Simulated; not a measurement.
# NiS, PBE +U: a self-consistent calculation at fixed positions

Program: an electronic-structure code (development build), plane waves with its own PAW datasets. The cell is a known structure type with other elements put in, at an estimated volume. It was generated, and needn't be a real material.

## Input

Lengths are in Å, energies in eV and positions fractional. Keys for the starting density, mixing and convergence are left out.

```yaml
crystal:
  lattice:
    - [0.0, 2.62143004, 2.62143004]
    - [2.62143004, 0.0, 2.62143004]
    - [2.62143004, 2.62143004, 0.0]
  atoms:
    - { symbol: Ni, position: [0.0, 0.0, 0.0], spin: 2.0 }
    - { symbol: S, position: [0.25, 0.25, 0.25] }
kpoints:
  mp_grid: { grid: [6, 6, 6], shift: [0.0, 0.0, 0.0] }
magnetization:
  spin_polarized: true
scf:
  occupations: { method: fermi_dirac, width: 0.0271 }
hamiltonian:
  pseudopotentials: { kind: paw }
  xc: pbe
  hubbard:
    projectors: all-electron-ortho-atomic
    sites: [{ species: Ni, l: d, u_eff: 2.44 }]
basis:
  ecutwfc: 420
```

## Result

- Free energy: -6741.0791 eV per cell, -3370.5395 eV per atom (its zero depends on the PAW datasets)
- Energy extrapolated to zero smearing: -6741.0770 eV per cell
- Valence electrons: 24
- k-points at the start of the run: 112 (the crystal's symmetry wasn't imposed)
- Spin: collinear
- Total spin moment of the cell: about 0.9 μB

Electrons near each atom are the smooth valence density's integral over a sphere (radii in Å: Ni 1.38, S 1.32). The spheres may overlap, only waves up to 11 Å⁻¹ are summed, and the values aren't ionic charges. The spin moments are the program's own, from other spheres that don't overlap.

| Atom | Electrons | Spin moment, μB |
|---|---|---|
| Ni 1 | 17.82 | 0.69 |
| S 2 | 5.38 | 0.13 |

Eigenvalues of the Hubbard occupation matrices (spin up; spin down):

- Ni 1 3d: 0.92 0.92 0.92 0.97 0.97; 0.72 0.72 0.72 0.94 0.94

Long-wave Fourier components of the smooth valence density, as the integral over the cell of the density times exp(-iG·r), in electrons:

| h k l | d, Å | Re | Im |
|---|---|---|---|
| 0 0 1 | 3.027 | 13.6 | -2.61 |
| 0 1 0 | 3.027 | 13.6 | -2.61 |
| 1 0 0 | 3.027 | 13.6 | -2.61 |
| 1 1 1 | 3.027 | 13.6 | 2.61 |
| 0 1 1 | 2.621 | 10.7 | 0.00 |
| 1 0 1 | 2.621 | 10.7 | 0.00 |
| 1 1 0 | 2.621 | 10.7 | 0.00 |
| 0 1 -1 | 1.854 | 10.3 | 0.00 |
| 1 0 -1 | 1.854 | 10.3 | 0.00 |
| 1 1 2 | 1.854 | 10.3 | 0.00 |
| 1 2 1 | 1.854 | 10.3 | 0.00 |
| 1 -1 0 | 1.854 | 10.3 | 0.00 |
| 2 1 1 | 1.854 | 10.3 | 0.00 |
| 0 1 2 | 1.581 | 8.33 | 0.05 |

This state isn't known to be the ground state.
